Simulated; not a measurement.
# Ru2TbSi2, PBE: a self-consistent calculation at fixed positions

Program: an electronic-structure code (development build), plane waves with its own PAW datasets. The cell is disordered. It was generated, and needn't be a real material.

## Input

Lengths are in Å, energies in eV and positions fractional. Keys for the starting density, mixing and convergence are left out.

```yaml
crystal:
  lattice:
    - [4.825352, 0.05844, 0.264678]
    - [-0.04387, 3.672338, 0.013674]
    - [0.909988, 0.241698, 5.003469]
  atoms:
    - { symbol: Ru, position: [0.659457, 0.250101, 0.197753] }
    - { symbol: Ru, position: [0.039417, 0.775839, 0.294017] }
    - { symbol: Tb, position: [0.298847, 0.380714, 0.816459] }
    - { symbol: Si, position: [0.853355, 0.254327, 0.595884] }
    - { symbol: Si, position: [0.811844, 0.771361, 0.883691] }
kpoints:
  mp_grid: { grid: [4, 5, 4], shift: [0.5, 0.5, 0.5] }
magnetization:
  spin_polarized: false
scf:
  occupations: { method: fermi_dirac }
  lower_state_search: "off"
hamiltonian:
  pseudopotentials: { kind: paw }
  xc: pbe
basis:
  ecutwfc: 420
```

## Result

- Free energy: -22967.6886 eV per cell, -4593.5377 eV per atom (its zero depends on the PAW datasets)
- Energy extrapolated to zero smearing: -22967.2709 eV per cell
- Valence electrons: 59
- k-points at the start of the run: 40
- Spin: not polarised

Electrons near each atom are the smooth valence density's integral over a sphere (radii in Å: Ru 1.40, Tb 1.40, Si 1.40). The spheres may overlap, only waves up to 11 Å⁻¹ are summed, and the values aren't ionic charges.

| Atom | Electrons |
|---|---|
| Ru 1 | 15.21 |
| Ru 2 | 15.14 |
| Tb 3 | 17.07 |
| Si 4 | 4.03 |
| Si 5 | 3.91 |

Long-wave Fourier components of the smooth valence density, as its integral over the cell times exp(-iG·r), in electrons:

| h k l | d, Å | Re | Im |
|---|---|---|---|
| 0 0 1 | 4.945 | 6.70 | -7.93 |
| 1 0 0 | 4.700 | 3.38 | -2.54 |
| 1 0 1 | 3.889 | 9.39 | -8.93 |
| 0 1 0 | 3.668 | -7.80 | -9.30 |
| 1 0 -1 | 3.068 | -20.6 | 5.52 |
| 0 1 1 | 3.020 | 3.48 | -16.5 |
| 1 -1 0 | 2.908 | 1.32 | -8.47 |
| 0 1 -1 | 2.878 | -10.6 | 1.83 |
| 1 1 0 | 2.876 | 6.62 | 23.6 |
| 1 1 1 | 2.710 | 1.84 | -10.6 |
| 1 -1 1 | 2.629 | -14.6 | 18.3 |
| 0 0 2 | 2.473 | -19.0 | 6.63 |
| 1 0 2 | 2.434 | 10.6 | 7.00 |
| 1 -1 -1 | 2.400 | 17.4 | -11.9 |

This state isn't known to be the ground state.
